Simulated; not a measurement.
# Cs2InAgCl6, r2SCAN with spin-orbit coupling: a self-consistent calculation at fixed positions

Program: an electronic-structure code (development build), plane waves with its own PAW datasets. The cell is strained, with displaced atoms. It was generated, and needn't be a real material.

## Input

Lengths are in Å, energies in eV and positions fractional. Keys for the starting density, mixing and convergence are left out.

```yaml
crystal:
  lattice:
    - [-0.002988, 5.330865, 5.283781]
    - [5.315481, -0.01435, 5.295143]
    - [5.302507, 5.329252, -0.001376]
  atoms:
    - { symbol: Cs, position: [0.257977, 0.260484, 0.233317] }
    - { symbol: Cs, position: [0.754473, 0.7477, 0.741802] }
    - { symbol: In, position: [0.985868, 0.008952, 0.997526] }
    - { symbol: Ag, position: [0.49279, 0.49537, 0.506342] }
    - { symbol: Cl, position: [0.750883, 0.239888, 0.23277] }
    - { symbol: Cl, position: [0.254476, 0.76486, 0.228984] }
    - { symbol: Cl, position: [0.235301, 0.764048, 0.754634] }
    - { symbol: Cl, position: [0.763704, 0.242741, 0.773016] }
    - { symbol: Cl, position: [0.24369, 0.238023, 0.763822] }
    - { symbol: Cl, position: [0.762479, 0.755499, 0.230651] }
kpoints:
  mp_grid: { grid: [3, 3, 3], shift: [0.5, 0.0, 0.5] }
magnetization:
  noncollinear: true
  spin_orbit: true
scf:
  occupations: { method: cold, width: 0.0378 }
hamiltonian:
  pseudopotentials: { kind: paw_fr }
  xc: r2scan
basis:
  ecutwfc: 500
```

## Result

- Free energy: -31060.2452 eV per cell, -3106.0245 eV per atom (its zero depends on the PAW datasets)
- Energy extrapolated to zero smearing: -31060.2452 eV per cell
- Valence electrons: 92
- k-points at the start of the run: 14
- Spin: spinor wavefunctions, with every site's spin moment under 0.01 μB

Electrons near each atom are the smooth valence density's integral over a sphere (radii in Å: Cs 1.40, In 1.40, Ag 1.40, Cl 1.28). The spheres may overlap, only waves up to 11 Å⁻¹ are summed, and the values aren't ionic charges.

| Atom | Electrons |
|---|---|
| Cs 1 | 6.67 |
| Cs 2 | 6.67 |
| In 3 | 11.35 |
| Ag 4 | 17.82 |
| Cl 5 | 6.25 |
| Cl 6 | 6.21 |
| Cl 7 | 6.23 |
| Cl 8 | 6.27 |
| Cl 9 | 6.24 |
| Cl 10 | 6.23 |

Long-wave Fourier components of the smooth valence density, as its integral over the cell times exp(-iG·r), in electrons:

| h k l | d, Å | Re | Im |
|---|---|---|---|
| 0 1 0 | 6.149 | -4.16 | -1.06 |
| 1 0 0 | 6.132 | -4.56 | 0.13 |
| 0 0 1 | 6.129 | -1.92 | 0.90 |
| 1 1 1 | 6.127 | -3.28 | -0.11 |
| 1 0 1 | 5.337 | 26.2 | 2.35 |
| 0 1 1 | 5.311 | 26.1 | -1.46 |
| 1 1 0 | 5.290 | 26.0 | 1.76 |
| 1 -1 0 | 3.770 | 22.7 | 0.84 |
| 0 1 -1 | 3.762 | 22.8 | -0.88 |
| 1 1 2 | 3.759 | 23.0 | 1.44 |
| 2 1 1 | 3.753 | 22.5 | 4.50 |
| 1 2 1 | 3.751 | 22.6 | -1.15 |
| 1 0 -1 | 3.744 | 22.5 | 0.71 |
| 1 -1 1 | 3.220 | -5.75 | 1.72 |

This state isn't known to be the ground state.
